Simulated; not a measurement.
# ScO6, r2SCAN: a self-consistent calculation at fixed positions

Program: an electronic-structure code (development build), plane waves with its own PAW datasets. The system is an isolated atom, molecule or cluster in a periodic box.

## Input

Lengths are in Å, energies in eV and positions fractional. Keys for the starting density, mixing and convergence are left out.

```yaml
crystal:
  lattice:
    - [13.605407, 0.0, 0.0]
    - [0.0, 13.605407, 0.0]
    - [0.0, 0.0, 13.605407]
  atoms:
    - { symbol: Sc, position: [0.5, 0.5, 0.5] }
    - { symbol: O, position: [0.642047853, 0.5, 0.5] }
    - { symbol: O, position: [0.5, 0.642047853, 0.5] }
    - { symbol: O, position: [0.357952147, 0.5, 0.5] }
    - { symbol: O, position: [0.5, 0.357952147, 0.5] }
    - { symbol: O, position: [0.5, 0.5, 0.642047853] }
    - { symbol: O, position: [0.5, 0.5, 0.357952147] }
kpoints:
  mp_grid: { grid: [1, 1, 1], shift: [0.0, 0.0, 0.0] }
magnetization:
  spin_polarized: false
scf:
  occupations: { method: fermi_dirac, width: 0.0343 }
  lower_state_search: "off"
hamiltonian:
  pseudopotentials: { kind: paw }
  xc: r2scan
basis:
  ecutwfc: 500
```

## Result

- Free energy: -5524.9616 eV per cell, -789.2802 eV per atom (its zero depends on the PAW datasets)
- Energy extrapolated to zero smearing: -5524.8898 eV per cell
- Valence electrons: 47
- k-points at the start of the run: 1
- Spin: not polarised

Electrons near each atom are the smooth valence density's integral over a sphere (radii in Å: Sc 1.40, O 0.95). The spheres may overlap, only waves up to 11 Å⁻¹ are summed, and the values aren't ionic charges.

| Atom | Electrons |
|---|---|
| Sc 1 | 11.19 |
| O 2 | 5.23 |
| O 3 | 5.23 |
| O 4 | 5.23 |
| O 5 | 5.23 |
| O 6 | 5.23 |
| O 7 | 5.23 |

Long-wave Fourier components of the smooth valence density, as its integral over the cell times exp(-iG·r), in electrons:

| h k l | d, Å | Re | Im |
|---|---|---|---|
| 0 0 1 | 13.605 | -41.6 | 0.00 |
| 0 1 0 | 13.605 | -41.6 | 0.00 |
| 1 0 0 | 13.605 | -41.6 | 0.00 |
| 0 1 1 | 9.620 | 36.3 | 0.00 |
| 0 1 -1 | 9.620 | 36.3 | 0.00 |
| 1 0 1 | 9.620 | 36.3 | 0.00 |
| 1 0 -1 | 9.620 | 36.3 | 0.00 |
| 1 1 0 | 9.620 | 36.3 | 0.00 |
| 1 -1 0 | 9.620 | 36.3 | 0.00 |
| 1 1 1 | 7.855 | -31.3 | 0.00 |
| 1 1 -1 | 7.855 | -31.3 | 0.00 |
| 1 -1 1 | 7.855 | -31.3 | 0.00 |
| 1 -1 -1 | 7.855 | -31.3 | 0.00 |
| 0 0 2 | 6.803 | 29.5 | 0.00 |

This state isn't known to be the ground state.
